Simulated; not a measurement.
# Cs2InAgCl6, r2SCAN: a self-consistent calculation at fixed positions

Program: an electronic-structure code (development build), plane waves with its own PAW datasets. The cell is strained, with displaced atoms. It was generated, and needn't be a real material.

## Input

Lengths are in Å, energies in eV and positions fractional. Keys for the starting density, mixing and convergence are left out.

```yaml
crystal:
  lattice:
    - [-0.080504, 5.107321, 4.917533]
    - [5.101453, -0.111875, 4.948903]
    - [5.094703, 5.131942, -0.105126]
  atoms:
    - { symbol: Cs, position: [0.249962, 0.273801, 0.203367] }
    - { symbol: Cs, position: [0.709066, 0.745958, 0.807385] }
    - { symbol: In, position: [0.001966, 0.998043, 0.005304] }
    - { symbol: Ag, position: [0.476309, 0.51385, 0.489608] }
    - { symbol: Cl, position: [0.734389, 0.282986, 0.187142] }
    - { symbol: Cl, position: [0.273167, 0.79987, 0.251042] }
    - { symbol: Cl, position: [0.199535, 0.756622, 0.769999] }
    - { symbol: Cl, position: [0.809305, 0.234701, 0.666196] }
    - { symbol: Cl, position: [0.28824, 0.296126, 0.756638] }
    - { symbol: Cl, position: [0.772919, 0.742521, 0.22302] }
kpoints:
  mp_grid: { grid: [3, 3, 3], shift: [0.5, 0.5, 0.5] }
magnetization:
  spin_polarized: false
scf:
  occupations: { method: fermi_dirac }
  lower_state_search: "off"
hamiltonian:
  pseudopotentials: { kind: paw }
  xc: r2scan
basis:
  ecutwfc: 500
```

## Result

- Free energy: -31102.6488 eV per cell, -3110.2649 eV per atom (its zero depends on the PAW datasets)
- Energy extrapolated to zero smearing: -31102.6482 eV per cell
- Valence electrons: 92
- k-points at the start of the run: 14
- Spin: not polarised

Electrons near each atom are the smooth valence density's integral over a sphere (radii in Å: Cs 1.40, In 1.40, Ag 1.40, Cl 1.28). The spheres may overlap, only waves up to 11 Å⁻¹ are summed, and the values aren't ionic charges.

| Atom | Electrons |
|---|---|
| Cs 1 | 6.73 |
| Cs 2 | 6.72 |
| In 3 | 11.31 |
| Ag 4 | 18.36 |
| Cl 5 | 6.28 |
| Cl 6 | 6.32 |
| Cl 7 | 6.28 |
| Cl 8 | 6.24 |
| Cl 9 | 6.49 |
| Cl 10 | 6.30 |

Long-wave Fourier components of the smooth valence density, as its integral over the cell times exp(-iG·r), in electrons:

| h k l | d, Å | Re | Im |
|---|---|---|---|
| 0 1 0 | 5.942 | -7.64 | 1.66 |
| 0 0 1 | 5.936 | -0.58 | -1.80 |
| 1 0 0 | 5.894 | -5.45 | -2.81 |
| 1 1 1 | 5.772 | -14.2 | -0.92 |
| 1 0 1 | 5.174 | 24.8 | 4.15 |
| 0 1 1 | 5.137 | 24.6 | 1.34 |
| 1 1 0 | 4.984 | 25.7 | 0.54 |
| 1 -1 0 | 3.677 | 22.7 | 2.47 |
| 0 1 -1 | 3.639 | 21.2 | 0.78 |
| 1 1 2 | 3.614 | 22.8 | -3.34 |
| 1 0 -1 | 3.604 | 20.3 | 0.14 |
| 1 2 1 | 3.551 | 21.8 | 0.61 |
| 2 1 1 | 3.542 | 22.4 | 14.8 |
| 1 -1 1 | 3.141 | -4.96 | -4.86 |

This state isn't known to be the ground state.
